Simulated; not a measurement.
# Co2P2Pr, r2SCAN: a self-consistent calculation at fixed positions

Program: an electronic-structure code (development build), plane waves with its own PAW datasets. The cell is a crystal's, with a point defect. It was generated, and needn't be a real material.

## Input

Lengths are in Å, energies in eV and positions fractional. Keys for the starting density, mixing and convergence are left out.

```yaml
crystal:
  lattice:
    - [-0.02178, 3.904526, 0.012471]
    - [3.919808, -0.02178, 0.004269]
    - [1.943886, 1.926395, -4.756168]
  atoms:
    - { symbol: Co, position: [0.770283, 0.246441, 0.505664] }
    - { symbol: P, position: [0.253655, 0.731215, 0.502378] }
    - { symbol: Co, position: [0.39146, 0.367019, 0.24856] }
    - { symbol: P, position: [0.627194, 0.638076, 0.740859] }
    - { symbol: Pr, position: [0.983535, 0.990877, 0.000153] }
kpoints:
  mp_grid: { grid: [5, 5, 4], shift: [0.5, 0.5, 0.0] }
magnetization:
  spin_polarized: false
scf:
  occupations: { method: fermi_dirac }
  lower_state_search: standard
hamiltonian:
  pseudopotentials: { kind: paw }
  xc: r2scan
basis:
  ecutwfc: 500
```

## Result

- Free energy: -18731.0599 eV per cell, -3746.2120 eV per atom (its zero depends on the PAW datasets)
- Energy extrapolated to zero smearing: -18730.8785 eV per cell
- Valence electrons: 57
- k-points at the start of the run: 51
- Spin: not polarised

Electrons near each atom are the smooth valence density's integral over a sphere (radii in Å: Co 1.39, P 1.39, Pr 1.40). The spheres may overlap, only waves up to 11 Å⁻¹ are summed, and the values aren't ionic charges.

| Atom | Electrons |
|---|---|
| Co 1 | 17.17 |
| P 2 | 5.00 |
| Co 3 | 17.18 |
| P 4 | 5.16 |
| Pr 5 | 10.52 |

Long-wave Fourier components of the smooth valence density, as its integral over the cell times exp(-iG·r), in electrons:

| h k l | d, Å | Re | Im |
|---|---|---|---|
| 0 0 1 | 4.764 | -9.31 | -11.1 |
| 0 1 0 | 3.628 | -3.80 | -19.3 |
| 0 1 1 | 3.622 | -4.64 | 19.2 |
| 1 0 0 | 3.621 | -3.70 | 5.06 |
| 1 0 1 | 3.605 | -5.56 | -1.62 |
| 1 -1 0 | 2.782 | 4.88 | 0.52 |
| 1 1 1 | 2.751 | 4.82 | 1.77 |
| 1 0 -1 | 2.472 | 10.8 | -17.9 |
| 0 1 -1 | 2.470 | 12.5 | 3.41 |
| 0 1 2 | 2.465 | 11.4 | -2.20 |
| 1 0 2 | 2.456 | 15.5 | 17.0 |
| 1 -1 -1 | 2.405 | 17.5 | 8.78 |
| 1 -1 1 | 2.399 | 13.8 | -12.0 |
| 1 1 0 | 2.389 | 16.0 | 9.62 |

This state isn't known to be the ground state.
